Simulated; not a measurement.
# Ag2, BLYP: a self-consistent calculation at fixed positions

Program: an electronic-structure code (development build), plane waves with its own PAW datasets. The cell is a known structure type with other elements put in, at an estimated volume. It was generated, and needn't be a real material.

## Input

Lengths are in Å, energies in eV and positions fractional. Keys for the starting density, mixing and convergence are left out.

```yaml
crystal:
  lattice:
    - [4.60424531, 0.72272414, 1.98969445]
    - [-1.60067679, 0.96147204, 2.03621307]
    - [0.05393456, -1.68802897, 1.97281492]
  atoms:
    - { symbol: Ag, position: [0.960902, 0.912741, 0.071295] }
    - { symbol: Ag, position: [0.523291, 0.519445, 0.992996] }
kpoints:
  mp_grid: { grid: [4, 7, 8], shift: [0.5, 0.0, 0.5] }
magnetization:
  spin_polarized: false
scf:
  occupations: { method: fermi_dirac }
  lower_state_search: "off"
hamiltonian:
  pseudopotentials: { kind: paw }
  xc: blyp
basis:
  ecutwfc: 420
```

## Result

- Free energy: -15210.1649 eV per cell, -7605.0825 eV per atom (its zero depends on the PAW datasets)
- Energy extrapolated to zero smearing: -15210.1591 eV per cell
- Valence electrons: 38
- k-points at the start of the run: 112
- Spin: not polarised

Electrons near each atom are the smooth valence density's integral over a sphere (radii in Å: Ag 1.40). The spheres may overlap, only waves up to 11 Å⁻¹ are summed, and the values aren't ionic charges.

| Atom | Electrons |
|---|---|
| Ag 1 | 18.40 |
| Ag 2 | 18.40 |

Long-wave Fourier components of the smooth valence density, as its integral over the cell times exp(-iG·r), in electrons:

| h k l | d, Å | Re | Im |
|---|---|---|---|
| 1 0 0 | 4.739 | -0.31 | 6.20 |
| 1 -1 0 | 2.533 | 21.4 | -3.53 |
| 0 1 0 | 2.510 | -1.52 | 7.01 |
| 1 0 1 | 2.413 | -0.16 | -1.02 |
| 2 0 0 | 2.369 | 18.8 | 1.88 |
| 0 0 1 | 2.341 | 19.2 | -3.94 |
| 0 1 1 | 2.173 | -0.02 | 1.66 |
| 2 -1 0 | 2.032 | 0.11 | 1.00 |
| 1 1 1 | 2.006 | 16.1 | 0.98 |
| 2 0 1 | 1.999 | 16.4 | -1.69 |
| 1 1 0 | 1.998 | 13.9 | 3.73 |
| 1 -1 -1 | 1.945 | 16.0 | 0.62 |
| 1 0 -1 | 1.882 | -1.64 | 6.37 |
| 2 1 1 | 1.635 | -0.62 | 5.55 |

This state isn't known to be the ground state.
